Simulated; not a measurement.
# IrLa2In8, r2SCAN with spin-orbit coupling: a self-consistent calculation at fixed positions

Program: an electronic-structure code (development build), plane waves with its own PAW datasets. The cell matches entry 4000240 of the Crystallography Open Database, at 1.037 times its volume per atom.

## Input

Lengths are in Å, energies in eV and positions fractional. Keys for the starting density, mixing and convergence are left out.

```yaml
crystal:
  lattice:
    - [4.763683, 0.0, 0.0]
    - [0.0, 4.763683, 0.0]
    - [0.0, 0.0, 12.462912]
  atoms:
    - { symbol: Ir, position: [0.0, 0.0, 0.5] }
    - { symbol: La, position: [0.0, 0.0, 0.80526] }
    - { symbol: La, position: [0.0, 0.0, 0.19474] }
    - { symbol: In, position: [0.5, 0.0, 0.0] }
    - { symbol: In, position: [0.0, 0.5, 0.0] }
    - { symbol: In, position: [0.0, 0.5, 0.61836] }
    - { symbol: In, position: [0.5, 0.0, 0.61836] }
    - { symbol: In, position: [0.0, 0.5, 0.38164] }
    - { symbol: In, position: [0.5, 0.0, 0.38164] }
    - { symbol: In, position: [0.5, 0.5, 0.80366] }
    - { symbol: In, position: [0.5, 0.5, 0.19634] }
kpoints:
  mp_grid: { grid: [4, 4, 2], shift: [0.5, 0.5, 0.0] }
magnetization:
  noncollinear: true
  spin_orbit: true
scf:
  occupations: { method: cold, width: 0.0256 }
hamiltonian:
  pseudopotentials: { kind: paw_fr }
  xc: r2scan
basis:
  ecutwfc: 500
```

## Result

- Free energy: -69248.8170 eV per cell, -6295.3470 eV per atom (its zero depends on the PAW datasets)
- Energy extrapolated to zero smearing: -69248.8172 eV per cell
- Valence electrons: 143
- k-points at the start of the run: 6
- Spin: spinor wavefunctions, with every site's spin moment under 0.01 μB

Electrons near each atom are the smooth valence density's integral over a sphere (radii in Å: Ir 1.40, La 1.40, In 1.40). The spheres may overlap, only waves up to 11 Å⁻¹ are summed, and the values aren't ionic charges.

| Atom | Electrons |
|---|---|
| Ir 1 | 15.95 |
| La 2 | 8.23 |
| La 3 | 8.23 |
| In 4 | 11.41 |
| In 5 | 11.41 |
| In 6 | 11.49 |
| In 7 | 11.49 |
| In 8 | 11.49 |
| In 9 | 11.49 |
| In 10 | 11.45 |
| In 11 | 11.45 |

Long-wave Fourier components of the smooth valence density, as its integral over the cell times exp(-iG·r), in electrons:

| h k l | d, Å | Re | Im |
|---|---|---|---|
| 0 0 1 | 12.463 | -13.0 | 0.00 |
| 0 0 2 | 6.231 | 10.7 | 0.00 |
| 0 1 0 | 4.764 | 7.46 | 0.00 |
| 1 0 0 | 4.764 | 7.46 | 0.00 |
| 0 1 1 | 4.450 | -15.4 | 0.00 |
| 0 1 -1 | 4.450 | -15.4 | 0.00 |
| 1 0 1 | 4.450 | -15.4 | 0.00 |
| 1 0 -1 | 4.450 | -15.4 | 0.00 |
| 0 0 3 | 4.154 | 2.71 | 0.00 |
| 0 1 2 | 3.784 | 17.8 | 0.00 |
| 0 1 -2 | 3.784 | 17.8 | 0.00 |
| 1 0 2 | 3.784 | 17.8 | 0.00 |
| 1 0 -2 | 3.784 | 17.8 | 0.00 |
| 1 1 0 | 3.368 | -12.8 | 0.00 |

This state isn't known to be the ground state.
